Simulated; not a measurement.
# Rb3F6V, PBE: a self-consistent calculation at fixed positions

Program: an electronic-structure code (development build), plane waves with its own PAW datasets. The cell is a known structure type with other elements put in, then strained and with its atoms displaced. It was generated, and needn't be a real material.

## Input

Lengths are in Å, energies in eV and positions fractional. Keys for the starting density, mixing and convergence are left out.

```yaml
crystal:
  lattice:
    - [-0.090415, 4.744375, 4.537056]
    - [4.512274, 0.243897, 4.202743]
    - [4.621783, 4.519571, 0.134389]
  atoms:
    - { symbol: Rb, position: [0.233848, 0.27589, 0.222487] }
    - { symbol: Rb, position: [0.80373, 0.809521, 0.701809] }
    - { symbol: Rb, position: [0.539659, 0.493891, 0.46159] }
    - { symbol: F, position: [0.808904, 0.272054, 0.131549] }
    - { symbol: F, position: [0.258035, 0.792674, 0.158014] }
    - { symbol: F, position: [0.249758, 0.787125, 0.759414] }
    - { symbol: F, position: [0.771555, 0.23918, 0.779019] }
    - { symbol: F, position: [0.205646, 0.209469, 0.756434] }
    - { symbol: F, position: [0.757178, 0.82438, 0.21952] }
    - { symbol: V, position: [0.035787, 0.944914, 0.001224] }
kpoints:
  mp_grid: { grid: [4, 4, 4], shift: [0.0, 0.5, 0.0] }
magnetization:
  spin_polarized: false
scf:
  occupations: { method: fermi_dirac }
  lower_state_search: "off"
hamiltonian:
  pseudopotentials: { kind: paw }
  xc: pbe
basis:
  ecutwfc: 420
```

## Result

- Free energy: -17573.6027 eV per cell, -1757.3603 eV per atom (its zero depends on the PAW datasets)
- Energy extrapolated to zero smearing: -17573.4199 eV per cell
- Valence electrons: 82
- k-points at the start of the run: 32
- Spin: not polarised

Electrons near each atom are the smooth valence density's integral over a sphere (radii in Å: Rb 1.40, F 0.96, V 1.40). The spheres may overlap, only waves up to 11 Å⁻¹ are summed, and the values aren't ionic charges.

| Atom | Electrons |
|---|---|
| Rb 1 | 7.45 |
| Rb 2 | 7.45 |
| Rb 3 | 7.59 |
| F 4 | 6.69 |
| F 5 | 6.77 |
| F 6 | 6.73 |
| F 7 | 6.69 |
| F 8 | 6.73 |
| F 9 | 6.75 |
| V 10 | 13.43 |

Long-wave Fourier components of the smooth valence density, as its integral over the cell times exp(-iG·r), in electrons:

| h k l | d, Å | Re | Im |
|---|---|---|---|
| 1 0 0 | 5.417 | 12.0 | -1.19 |
| 1 1 1 | 5.271 | 12.6 | 1.89 |
| 0 0 1 | 5.049 | 14.5 | 1.04 |
| 0 1 0 | 4.885 | 12.0 | 1.91 |
| 0 1 1 | 4.609 | 16.9 | 4.51 |
| 1 0 1 | 4.490 | 17.4 | -0.58 |
| 1 1 0 | 4.282 | 18.5 | -2.92 |
| 2 1 1 | 3.278 | 11.9 | -7.57 |
| 1 1 2 | 3.229 | 15.0 | 0.06 |
| 1 0 -1 | 3.210 | 11.7 | -5.78 |
| 1 -1 0 | 3.204 | 9.05 | -2.21 |
| 1 2 1 | 3.068 | 11.7 | 2.15 |
| 0 1 -1 | 2.946 | 9.02 | -2.58 |
| 1 -1 -1 | 2.813 | -6.64 | 0.13 |

This state isn't known to be the ground state.
